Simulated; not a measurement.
# Mn4In4Ni8, PBE: a self-consistent calculation at fixed positions

Program: an electronic-structure code (development build), plane waves with its own PAW datasets. The cell is a slab in vacuum. It was generated, and needn't be a real material.

## Input

Lengths are in Å, energies in eV and positions fractional. Keys for the starting density, mixing and convergence are left out.

```yaml
crystal:
  lattice:
    - [4.333828, 0.0, 0.0]
    - [0.1115, 6.095973, 0.0]
    - [0.0, 0.0, 23.79974541]
  atoms:
    - { symbol: Mn, position: [0.267089, 0.734006, 0.36323158], spin: 4.5 }
    - { symbol: Mn, position: [0.728462, 0.285862, 0.43976705], spin: 4.5 }
    - { symbol: Mn, position: [0.166975, 0.774826, 0.54201726], spin: 4.5 }
    - { symbol: Mn, position: [0.732254, 0.177574, 0.63065345], spin: 4.5 }
    - { symbol: In, position: [0.213695, 0.267578, 0.36306903] }
    - { symbol: In, position: [0.7785, 0.800268, 0.45785839] }
    - { symbol: In, position: [0.159139, 0.185002, 0.54473665] }
    - { symbol: In, position: [0.652301, 0.707467, 0.62612005] }
    - { symbol: Ni, position: [0.760353, 0.470136, 0.36624761], spin: 2.0 }
    - { symbol: Ni, position: [0.206445, 0.98657, 0.45530074], spin: 2.0 }
    - { symbol: Ni, position: [0.715422, 0.467717, 0.55304924], spin: 2.0 }
    - { symbol: Ni, position: [0.22783, 0.988933, 0.64285332], spin: 2.0 }
    - { symbol: Ni, position: [0.68216, 0.967078, 0.35714668], spin: 2.0 }
    - { symbol: Ni, position: [0.206241, 0.490886, 0.47139033], spin: 2.0 }
    - { symbol: Ni, position: [0.724682, 0.940256, 0.54364191], spin: 2.0 }
    - { symbol: Ni, position: [0.199879, 0.514814, 0.63097123], spin: 2.0 }
kpoints:
  mp_grid: { grid: [4, 3, 1], shift: [0.0, 0.5, 0.0] }
magnetization:
  spin_polarized: true
scf:
  occupations: { method: fermi_dirac, width: 0.0324 }
hamiltonian:
  pseudopotentials: { kind: paw }
  xc: pbe
efield:
  axis: 3
  dipole_correction: true
basis:
  ecutwfc: 420
```

## Result

- Free energy: -84695.1724 eV per cell, -5293.4483 eV per atom (its zero depends on the PAW datasets)
- Energy extrapolated to zero smearing: -84695.1493 eV per cell
- Valence electrons: 256
- k-points at the start of the run: 7
- Spin: collinear

Electrons near each atom are the smooth valence density's integral over a sphere (radii in Å: Mn 1.40, In 1.40, Ni 1.38). The spheres may overlap, only waves up to 11 Å⁻¹ are summed, and the values aren't ionic charges. The spin moments are the program's own, from other spheres that don't overlap.

| Atom | Electrons | Spin moment, μB |
|---|---|---|
| Mn 1 | 14.08 | 3.62 |
| Mn 2 | 14.49 | 3.12 |
| Mn 3 | 14.78 | 2.95 |
| Mn 4 | 14.21 | 3.61 |
| In 5 | 11.64 | -0.02 |
| In 6 | 11.99 | -0.01 |
| In 7 | 11.87 | -0.02 |
| In 8 | 11.90 | -0.01 |
| Ni 9 | 17.87 | 0.43 |
| Ni 10 | 17.96 | 0.23 |
| Ni 11 | 17.66 | 0.23 |
| Ni 12 | 17.51 | 0.36 |
| Ni 13 | 17.43 | 0.35 |
| Ni 14 | 17.59 | 0.37 |
| Ni 15 | 18.26 | 0.36 |
| Ni 16 | 17.50 | 0.20 |

Long-wave Fourier components of the smooth valence density, as its integral over the cell times exp(-iG·r), in electrons:

| h k l | d, Å | Re | Im |
|---|---|---|---|
| 0 0 1 | 23.800 | -206 | -0.05 |
| 0 0 2 | 11.900 | 88.5 | -2.51 |
| 0 0 3 | 7.933 | 20.5 | 7.02 |
| 0 1 0 | 6.096 | 6.47 | 7.80 |
| 0 0 4 | 5.950 | -61.6 | -9.78 |
| 0 1 1 | 5.905 | -6.25 | -3.17 |
| 0 1 -1 | 5.905 | -2.69 | -10.5 |
| 0 1 2 | 5.426 | 5.08 | 0.63 |
| 0 1 -2 | 5.426 | -3.42 | 8.97 |
| 0 1 3 | 4.834 | -7.46 | -2.49 |
| 0 1 -3 | 4.834 | 7.23 | -4.63 |
| 0 0 5 | 4.760 | 30.0 | 7.60 |
| 1 0 0 | 4.333 | 9.61 | 1.47 |
| 1 0 1 | 4.263 | -0.04 | 1.74 |

This state isn't known to be the ground state.
